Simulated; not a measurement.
# CrSmO3, PBE: a self-consistent calculation at fixed positions

Program: an electronic-structure code (development build), plane waves with its own PAW datasets. The cell is strained, with displaced atoms. It was generated, and needn't be a real material.

## Input

Lengths are in Å, energies in eV and positions fractional. Keys for the starting density, mixing and convergence are left out.

```yaml
crystal:
  lattice:
    - [3.751004, -0.134054, 0.025414]
    - [-0.134054, 3.594327, 0.094258]
    - [0.025414, 0.094258, 3.867693]
  atoms:
    - { symbol: Cr, position: [0.506524, 0.508368, 0.512493], spin: 3, spin_axis: [0.00657, 0.02436, 0.99968] }
    - { symbol: Sm, position: [0.989983, 0.010028, 0.991084], spin: -5, spin_axis: [0.00657, 0.02436, 0.99968] }
    - { symbol: O, position: [0.491457, 0.476187, 0.989054] }
    - { symbol: O, position: [0.013117, 0.502587, 0.504441] }
    - { symbol: O, position: [0.504103, 0.014631, 0.495129] }
kpoints:
  mp_grid: { grid: [5, 5, 5], shift: [0.0, 0.0, 0.5] }
magnetization:
  noncollinear: true
  spin_orbit: false
scf:
  occupations: { method: fermi_dirac }
hamiltonian:
  pseudopotentials: { kind: paw }
  xc: pbe
basis:
  ecutwfc: 420
```

## Result

- Free energy: -13329.1812 eV per cell, -2665.8362 eV per atom (its zero depends on the PAW datasets)
- Energy extrapolated to zero smearing: -13329.0482 eV per cell
- Valence electrons: 48
- k-points at the start of the run: 63
- Spin: spinor wavefunctions
- Total spin moment of the cell: about (0.0, -0.1, -3.1) μB

Electrons near each atom are the smooth valence density's integral over a sphere (radii in Å: Cr 1.40, Sm 1.40, O 0.95). The spheres may overlap, only waves up to 11 Å⁻¹ are summed, and the values aren't ionic charges. The spin moments are the program's own, under a smooth weight round each atom that overlaps its neighbours', so an atom can show some of a neighbour's spin and they needn't add up to the total.

| Atom | Electrons | Spin moment (x, y, z), μB |
|---|---|---|
| Cr 1 | 15.41 | 0.01, 0.05, 1.90 |
| Sm 2 | 13.75 | -0.03, -0.12, -5.12 |
| O 3 | 5.78 | 0.00, 0.01, 0.26 |
| O 4 | 5.80 | 0.00, 0.01, 0.32 |
| O 5 | 5.84 | 0.00, 0.01, 0.34 |

Long-wave Fourier components of the smooth valence density, as the integral over the cell of the density times exp(-iG·r), in electrons:

| h k l | d, Å | Re | Im |
|---|---|---|---|
| 0 0 1 | 3.864 | -5.02 | 1.78 |
| 1 0 0 | 3.743 | -5.05 | 0.54 |
| 0 1 0 | 3.584 | -5.05 | -1.21 |
| 1 0 1 | 2.710 | 12.3 | -0.14 |
| 0 1 1 | 2.697 | 12.3 | -2.04 |
| 1 -1 0 | 2.689 | 12.2 | 0.69 |
| 1 0 -1 | 2.667 | 12.1 | 0.44 |
| 0 1 -1 | 2.563 | 11.7 | -0.44 |
| 1 1 0 | 2.498 | 11.3 | 0.89 |
| 1 -1 -1 | 2.236 | 9.28 | -0.84 |
| 1 -1 1 | 2.180 | 8.84 | 1.48 |
| 1 1 1 | 2.144 | 8.64 | 1.75 |
| 1 1 -1 | 2.055 | 8.01 | -0.47 |
| 0 0 2 | 1.932 | 19.7 | -0.04 |

This state isn't known to be the ground state. An open f shell has many self-consistent states, and a run often ends in a higher one.
